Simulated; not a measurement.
# RhClCu3S3, PBE +U: a self-consistent calculation at fixed positions

Program: an electronic-structure code (development build), plane waves with its own PAW datasets. The cell is a crystal's, with a point defect. It was generated, and needn't be a real material.

## Input

Lengths are in Å, energies in eV and positions fractional. Keys for the starting density, mixing and convergence are left out.

```yaml
crystal:
  lattice:
    - [3.474236, 2.007064, 3.276328]
    - [-3.510938, 2.021618, 3.306366]
    - [-0.005747, -4.039111, 3.297738]
  atoms:
    - { symbol: Rh, position: [0.254682, 0.265086, 0.245965] }
    - { symbol: Cl, position: [0.586161, 0.581137, 0.561876] }
    - { symbol: Cu, position: [0.759579, 0.191231, 0.779092] }
    - { symbol: Cu, position: [0.75631, 0.762872, 0.200546] }
    - { symbol: Cu, position: [0.199209, 0.751822, 0.746385] }
    - { symbol: S, position: [0.967139, 0.456109, 0.969575] }
    - { symbol: S, position: [0.971498, 0.976604, 0.485234] }
    - { symbol: S, position: [0.460261, 0.941728, 0.974771] }
kpoints:
  mp_grid: { grid: [4, 4, 4], shift: [0.5, 0.0, 0.5] }
magnetization:
  spin_polarized: true
scf:
  occupations: { method: gaussian, width: 0.1686 }
hamiltonian:
  pseudopotentials: { kind: paw }
  xc: pbe
  hubbard:
    projectors: all-electron-ortho-atomic
    sites: [{ species: Cu, l: d, u_eff: 3.45 }]
basis:
  ecutwfc: 420
```

## Result

- Free energy: -30063.0437 eV per cell, -3757.8805 eV per atom (its zero depends on the PAW datasets)
- Energy extrapolated to zero smearing: -30063.0090 eV per cell
- Valence electrons: 99
- k-points at the start of the run: 32
- Spin: collinear, with every site's spin moment under 0.01 μB

Electrons near each atom are the smooth valence density's integral over a sphere (radii in Å: Rh 1.40, Cl 1.28, Cu 1.40, S 1.32). The spheres may overlap, only waves up to 11 Å⁻¹ are summed, and the values aren't ionic charges.

| Atom | Electrons |
|---|---|
| Rh 1 | 16.09 |
| Cl 2 | 6.38 |
| Cu 3 | 19.01 |
| Cu 4 | 19.08 |
| Cu 5 | 19.13 |
| S 6 | 5.56 |
| S 7 | 5.59 |
| S 8 | 5.52 |

Long-wave Fourier components of the smooth valence density, as its integral over the cell times exp(-iG·r), in electrons:

| h k l | d, Å | Re | Im |
|---|---|---|---|
| 0 1 0 | 5.181 | 6.02 | 7.78 |
| 0 0 1 | 5.167 | 7.66 | 6.66 |
| 1 0 0 | 5.133 | 6.49 | 7.16 |
| 0 1 1 | 3.840 | 2.03 | 2.98 |
| 1 1 0 | 3.823 | 1.71 | 6.52 |
| 1 0 1 | 3.817 | 1.70 | 8.80 |
| 0 1 -1 | 3.501 | 0.67 | -4.48 |
| 1 -1 0 | 3.493 | -0.39 | 3.42 |
| 1 0 -1 | 3.488 | -1.19 | 0.86 |
| 1 1 1 | 3.293 | -16.5 | 54.3 |
| 1 -1 -1 | 2.895 | -7.65 | 52.0 |
| 1 1 -1 | 2.892 | -6.17 | -49.8 |
| 1 -1 1 | 2.892 | -7.59 | -48.2 |
| 0 2 0 | 2.591 | -39.8 | -4.44 |

This state isn't known to be the ground state.
